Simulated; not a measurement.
# F8Zn2Ag2, a composed functional: a self-consistent calculation at fixed positions

Program: an electronic-structure code (development build), plane waves with its own PAW datasets. The cell is a known structure type with other elements put in, at an estimated volume. It was generated, and needn't be a real material.

## Input

Lengths are in Å, energies in eV and positions fractional. Keys for the starting density, mixing and convergence are left out.

```yaml
crystal:
  lattice:
    - [0.0, 5.121899, 0.0]
    - [5.121899, 0.0, 0.0]
    - [2.560949, 2.560949, -5.479623]
  atoms:
    - { symbol: F, position: [0.227, 0.322, 0.836] }
    - { symbol: F, position: [0.072, 0.187, 0.336] }
    - { symbol: F, position: [0.937, 0.842, 0.836] }
    - { symbol: F, position: [0.592, 0.477, 0.336] }
    - { symbol: F, position: [0.523, 0.928, 0.664] }
    - { symbol: F, position: [0.678, 0.063, 0.164] }
    - { symbol: F, position: [0.813, 0.408, 0.664] }
    - { symbol: F, position: [0.158, 0.773, 0.164] }
    - { symbol: Zn, position: [0.0, 0.0, 0.0] }
    - { symbol: Zn, position: [0.75, 0.25, 0.5] }
    - { symbol: Ag, position: [0.5, 0.5, 0.0] }
    - { symbol: Ag, position: [0.25, 0.75, 0.5] }
kpoints:
  mp_grid: { grid: [4, 4, 4], shift: [0.0, 0.0, 0.0] }
magnetization:
  spin_polarized: false
scf:
  occupations: { method: fermi_dirac, width: 0.054 }
  lower_state_search: "off"
hamiltonian:
  pseudopotentials: { kind: paw }
  xc: { exchange: { rpw86: 0.68, slater: 0.32 }, correlation: pbe }
basis:
  ecutwfc: 420
```

## Result

- Free energy: -28171.2570 eV per cell, -2347.6048 eV per atom (its zero depends on the PAW datasets)
- Energy extrapolated to zero smearing: -28171.1815 eV per cell
- Valence electrons: 118
- k-points at the start of the run: 14
- Spin: not polarised

Electrons near each atom are the smooth valence density's integral over a sphere (radii in Å: F 0.96, Zn 1.40, Ag 1.40). The spheres may overlap, only waves up to 11 Å⁻¹ are summed, and the values aren't ionic charges.

| Atom | Electrons |
|---|---|
| F 1 | 6.75 |
| F 2 | 6.75 |
| F 3 | 6.75 |
| F 4 | 6.75 |
| F 5 | 6.75 |
| F 6 | 6.75 |
| F 7 | 6.75 |
| F 8 | 6.75 |
| Zn 9 | 14.29 |
| Zn 10 | 14.29 |
| Ag 11 | 17.66 |
| Ag 12 | 17.66 |

Long-wave Fourier components of the smooth valence density, as its integral over the cell times exp(-iG·r), in electrons:

| h k l | d, Å | Re | Im |
|---|---|---|---|
| 0 1 0 | 4.640 | -1.67 | 1.67 |
| 0 1 1 | 4.640 | -1.67 | -1.67 |
| 1 0 0 | 4.640 | -1.67 | -1.67 |
| 1 0 1 | 4.640 | -1.67 | 1.67 |
| 1 -1 1 | 3.021 | 42.8 | 0.00 |
| 1 -1 -1 | 3.021 | 42.8 | 0.00 |
| 1 1 0 | 3.021 | 42.8 | 0.00 |
| 1 1 2 | 3.021 | 42.8 | 0.00 |
| 0 1 2 | 2.974 | 1.96 | -1.96 |
| 0 1 -1 | 2.974 | 1.96 | 1.96 |
| 1 0 2 | 2.974 | 1.96 | 1.96 |
| 1 0 -1 | 2.974 | 1.96 | -1.96 |
| 0 0 2 | 2.740 | 19.9 | 0.00 |
| 0 2 1 | 2.561 | 12.9 | 0.00 |

This state isn't known to be the ground state.
